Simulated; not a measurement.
# Pr2Ru2K2O6, RPBE: a self-consistent calculation at fixed positions

Program: an electronic-structure code (development build), plane waves with its own PAW datasets. The cell is a known structure type with other elements put in, at an estimated volume. It was generated, and needn't be a real material.

## Input

Lengths are in Å, energies in eV and positions fractional. Keys for the starting density, mixing and convergence are left out.

```yaml
crystal:
  lattice:
    - [0.0, 3.964541, 0.0]
    - [6.642629, -1.98227, 0.0]
    - [1.934817, 0.0, -7.142014]
  atoms:
    - { symbol: Pr, position: [0.65052, 0.30104, 0.91897] }
    - { symbol: Pr, position: [0.34948, 0.69896, 0.08103] }
    - { symbol: Ru, position: [0.00665, 0.0133, 0.22254] }
    - { symbol: Ru, position: [0.99335, 0.9867, 0.77746] }
    - { symbol: K, position: [0.35751, 0.71502, 0.56441] }
    - { symbol: K, position: [0.64249, 0.28498, 0.43559] }
    - { symbol: O, position: [0.8322, 0.6644, 0.867] }
    - { symbol: O, position: [0.1678, 0.3356, 0.133] }
    - { symbol: O, position: [0.4938, 0.9876, 0.8011] }
    - { symbol: O, position: [0.5062, 0.0124, 0.1989] }
    - { symbol: O, position: [0.1515, 0.303, 0.7199] }
    - { symbol: O, position: [0.8485, 0.697, 0.2801] }
kpoints:
  mp_grid: { grid: [5, 3, 3], shift: [0.0, 0.0, 0.0] }
magnetization:
  spin_polarized: false
scf:
  occupations: { method: fermi_dirac, width: 0.1391 }
  lower_state_search: "off"
hamiltonian:
  pseudopotentials: { kind: paw }
  xc: rpbe
basis:
  ecutwfc: 420
```

## Result

- Free energy: -32167.4636 eV per cell, -2680.6220 eV per atom (its zero depends on the PAW datasets)
- Energy extrapolated to zero smearing: -32166.7774 eV per cell
- Valence electrons: 112
- k-points at the start of the run: 23
- Spin: not polarised

Electrons near each atom are the smooth valence density's integral over a sphere (radii in Å: Pr 1.40, Ru 1.40, K 1.40, O 0.95). The spheres may overlap, only waves up to 11 Å⁻¹ are summed, and the values aren't ionic charges.

| Atom | Electrons |
|---|---|
| Pr 1 | 10.46 |
| Pr 2 | 10.46 |
| Ru 3 | 15.41 |
| Ru 4 | 15.41 |
| K 5 | 7.90 |
| K 6 | 7.90 |
| O 7 | 5.65 |
| O 8 | 5.65 |
| O 9 | 5.74 |
| O 10 | 5.74 |
| O 11 | 5.64 |
| O 12 | 5.64 |

Long-wave Fourier components of the smooth valence density, as its integral over the cell times exp(-iG·r), in electrons:

| h k l | d, Å | Re | Im |
|---|---|---|---|
| 0 0 1 | 7.142 | 18.7 | 0.00 |
| 0 1 0 | 6.412 | 20.1 | 0.00 |
| 0 1 1 | 5.546 | 6.16 | 0.00 |
| 0 1 -1 | 4.250 | -0.39 | 0.00 |
| 1 0 0 | 3.788 | 7.72 | 0.00 |
| 1 -1 0 | 3.788 | 7.72 | 0.00 |
| 0 0 2 | 3.571 | -23.1 | 0.00 |
| 0 1 2 | 3.538 | -22.1 | 0.00 |
| 1 0 1 | 3.459 | 1.72 | 0.00 |
| 1 -1 -1 | 3.459 | 1.72 | 0.00 |
| 0 2 1 | 3.260 | -1.09 | 0.00 |
| 1 -1 1 | 3.244 | 3.07 | 0.00 |
| 1 0 -1 | 3.244 | 3.07 | 0.00 |
| 0 2 0 | 3.206 | -2.05 | 0.00 |

This state isn't known to be the ground state.
